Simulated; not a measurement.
# TeNi2P2, ωPBEh: a self-consistent calculation at fixed positions

Program: an electronic-structure code (development build), plane waves with its own PAW datasets. The cell is a known structure type with other elements put in, at an estimated volume. It was generated, and needn't be a real material.

## Input

Lengths are in Å, energies in eV and positions fractional. Keys for the starting density, mixing and convergence are left out.

```yaml
crystal:
  lattice:
    - [0.0, 3.982064, 0.0]
    - [3.982064, 0.0, 0.0]
    - [1.991032, 1.991032, -4.831166]
  atoms:
    - { symbol: Te, position: [0.0, 0.0, 0.0] }
    - { symbol: Ni, position: [0.75, 0.25, 0.5] }
    - { symbol: Ni, position: [0.25, 0.75, 0.5] }
    - { symbol: P, position: [0.376, 0.376, 0.248] }
    - { symbol: P, position: [0.624, 0.624, 0.752] }
kpoints:
  mp_grid: { grid: [3, 3, 2], shift: [0, 0, 0] }
magnetization:
  spin_polarized: false
scf:
  occupations: { method: fermi_dirac }
hamiltonian:
  pseudopotentials: { kind: paw }
  xc: wpbeh
basis:
  ecutwfc: 420
```

## Result

The hybrid ran on the mesh above. Its free energy and density were then corrected to a 5×5×4 mesh, by adding the change that a PBE run showed between the two meshes.

- Free energy: -20170.1539 eV per cell, -4034.0308 eV per atom (its zero depends on the PAW datasets)
- Valence electrons: 62
- k-points at the start of the run: 8
- Spin: not polarised

Electrons near each atom are the smooth valence density's integral over a sphere (radii in Å: Te 1.40, Ni 1.38, P 1.39). The spheres may overlap, only waves up to 11 Å⁻¹ are summed, and the values aren't ionic charges.

| Atom | Electrons |
|---|---|
| Te 1 | 13.95 |
| Ni 2 | 17.87 |
| Ni 3 | 17.87 |
| P 4 | 4.67 |
| P 5 | 4.67 |

Long-wave Fourier components of the smooth valence density, as its integral over the cell times exp(-iG·r), in electrons:

| h k l | d, Å | Re | Im |
|---|---|---|---|
| 0 0 1 | 4.831 | -19.4 | 0.00 |
| 0 1 0 | 3.682 | 7.36 | 0.00 |
| 0 1 1 | 3.682 | 7.34 | 0.00 |
| 1 0 0 | 3.682 | 7.36 | 0.00 |
| 1 0 1 | 3.682 | 7.34 | 0.00 |
| 1 1 1 | 2.816 | -14.8 | 0.00 |
| 1 -1 0 | 2.816 | -14.8 | 0.00 |
| 0 1 2 | 2.504 | 9.28 | 0.00 |
| 0 1 -1 | 2.504 | 9.31 | 0.00 |
| 1 0 2 | 2.504 | 9.28 | 0.00 |
| 1 0 -1 | 2.504 | 9.31 | 0.00 |
| 1 1 0 | 2.433 | 32.0 | 0.00 |
| 1 1 2 | 2.433 | 31.9 | 0.00 |
| 1 -1 1 | 2.433 | 32.0 | 0.00 |

This state isn't known to be the ground state.
